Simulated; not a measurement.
# Li4Si2Ba2, r2SCAN: a self-consistent calculation at fixed positions

Program: an electronic-structure code (development build), plane waves with its own PAW datasets. The cell is disordered. It was generated, and needn't be a real material.

## Input

Lengths are in Å, energies in eV and positions fractional. Keys for the starting density, mixing and convergence are left out.

```yaml
crystal:
  lattice:
    - [5.035437, -0.632092, -0.911573]
    - [-0.388853, 7.151702, -0.425585]
    - [-0.179971, 0.933874, 6.294137]
  atoms:
    - { symbol: Li, position: [0.468506, 0.945528, 0.214752] }
    - { symbol: Li, position: [0.831928, 0.795781, 0.834731] }
    - { symbol: Li, position: [0.888878, 0.355815, 0.570837] }
    - { symbol: Li, position: [0.510566, 0.569894, 0.338028] }
    - { symbol: Si, position: [0.00695, 0.653743, 0.232629] }
    - { symbol: Si, position: [0.39296, 0.570382, 0.908395] }
    - { symbol: Ba, position: [0.001567, 0.230576, 0.096592] }
    - { symbol: Ba, position: [0.350237, 0.066637, 0.67485] }
kpoints:
  mp_grid: { grid: [4, 3, 3], shift: [0.5, 0.0, 0.0] }
magnetization:
  spin_polarized: false
scf:
  occupations: { method: fermi_dirac }
  lower_state_search: "off"
hamiltonian:
  pseudopotentials: { kind: paw }
  xc: r2scan
basis:
  ecutwfc: 500
```

## Result

- Free energy: -14025.6578 eV per cell, -1753.2072 eV per atom (its zero depends on the PAW datasets)
- Energy extrapolated to zero smearing: -14025.5691 eV per cell
- Valence electrons: 40
- k-points at the start of the run: 18
- Spin: not polarised

Electrons near each atom are the smooth valence density's integral over a sphere (radii in Å: Li 1.40, Si 1.40, Ba 1.40). The spheres may overlap, only waves up to 11 Å⁻¹ are summed, and the values aren't ionic charges.

| Atom | Electrons |
|---|---|
| Li 1 | 2.50 |
| Li 2 | 2.56 |
| Li 3 | 2.50 |
| Li 4 | 2.60 |
| Si 5 | 2.90 |
| Si 6 | 2.85 |
| Ba 7 | 7.41 |
| Ba 8 | 7.37 |

Long-wave Fourier components of the smooth valence density, as the integral over the cell of the density times exp(-iG·r), in electrons:

| h k l | d, Å | Re | Im |
|---|---|---|---|
| 0 1 0 | 7.066 | 2.51 | -4.50 |
| 0 0 1 | 6.200 | 3.86 | -0.45 |
| 1 0 0 | 4.973 | 1.53 | -3.65 |
| 0 1 1 | 4.793 | -0.25 | 4.02 |
| 0 1 -1 | 4.538 | -1.36 | -4.47 |
| 1 -1 0 | 4.387 | -0.98 | 1.50 |
| 1 0 -1 | 4.349 | 2.48 | 3.99 |
| 1 -1 -1 | 4.019 | -2.66 | 5.17 |
| 1 1 0 | 3.808 | -4.10 | -7.82 |
| 1 0 1 | 3.535 | 4.94 | -1.84 |
| 0 2 0 | 3.533 | -0.26 | -4.24 |
| 1 1 -1 | 3.453 | 2.57 | 3.56 |
| 1 -1 1 | 3.260 | 7.36 | 6.09 |
| 0 2 1 | 3.145 | -4.58 | 0.77 |

This state isn't known to be the ground state.
